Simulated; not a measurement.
# Br6TeCs2, r2SCAN: a self-consistent calculation at fixed positions

Program: an electronic-structure code (development build), plane waves with its own PAW datasets. The cell is strained, with displaced atoms. It was generated, and needn't be a real material.

## Input

Lengths are in Å, energies in eV and positions fractional. Keys for the starting density, mixing and convergence are left out.

```yaml
crystal:
  lattice:
    - [-0.067575, 5.65785, 5.762946]
    - [5.399144, -0.026938, 5.722309]
    - [5.36456, 5.582629, 0.007646]
  atoms:
    - { symbol: Br, position: [0.775436, 0.249451, 0.232107] }
    - { symbol: Br, position: [0.231507, 0.764079, 0.240523] }
    - { symbol: Br, position: [0.24826, 0.729772, 0.74274] }
    - { symbol: Br, position: [0.756747, 0.247383, 0.753796] }
    - { symbol: Br, position: [0.244574, 0.244072, 0.73056] }
    - { symbol: Br, position: [0.747823, 0.753926, 0.228961] }
    - { symbol: Te, position: [0.025722, 0.024163, 0.988251] }
    - { symbol: Cs, position: [0.259655, 0.254115, 0.252718] }
    - { symbol: Cs, position: [0.769078, 0.748681, 0.760161] }
kpoints:
  mp_grid: { grid: [3, 3, 3], shift: [0.5, 0.5, 0.5] }
magnetization:
  spin_polarized: false
scf:
  occupations: { method: fermi_dirac, width: 0.027 }
  lower_state_search: "off"
hamiltonian:
  pseudopotentials: { kind: paw }
  xc: r2scan
basis:
  ecutwfc: 500
```

## Result

- Free energy: -35134.2512 eV per cell, -3903.8057 eV per atom (its zero depends on the PAW datasets)
- Energy extrapolated to zero smearing: -35134.2512 eV per cell
- Valence electrons: 76
- k-points at the start of the run: 14
- Spin: not polarised

Electrons near each atom are the smooth valence density's integral over a sphere (radii in Å: Br 1.40, Te 1.40, Cs 1.40). The spheres may overlap, only waves up to 11 Å⁻¹ are summed, and the values aren't ionic charges.

| Atom | Electrons |
|---|---|
| Br 1 | 6.09 |
| Br 2 | 6.08 |
| Br 3 | 6.03 |
| Br 4 | 6.04 |
| Br 5 | 6.09 |
| Br 6 | 6.03 |
| Te 7 | 13.82 |
| Cs 8 | 6.67 |
| Cs 9 | 6.67 |

Long-wave Fourier components of the smooth valence density, as the integral over the cell of the density times exp(-iG·r), in electrons:

| h k l | d, Å | Re | Im |
|---|---|---|---|
| 1 0 0 | 6.527 | 16.0 | -2.10 |
| 0 1 0 | 6.466 | 13.6 | -1.86 |
| 1 1 1 | 6.420 | 12.7 | -2.71 |
| 0 0 1 | 6.410 | 14.9 | 1.09 |
| 1 1 0 | 5.739 | 10.9 | -3.24 |
| 1 0 1 | 5.633 | 11.6 | 1.61 |
| 0 1 1 | 5.415 | 11.4 | -0.75 |
| 2 1 1 | 4.037 | 10.8 | -8.62 |
| 0 1 -1 | 4.003 | 11.6 | -0.82 |
| 1 0 -1 | 3.950 | 11.6 | -0.74 |
| 1 -1 0 | 3.940 | 11.9 | -0.12 |
| 1 2 1 | 3.927 | 11.1 | -8.27 |
| 1 1 2 | 3.868 | 11.1 | -2.66 |
| 2 1 0 | 3.455 | 10.8 | -4.79 |

This state isn't known to be the ground state.
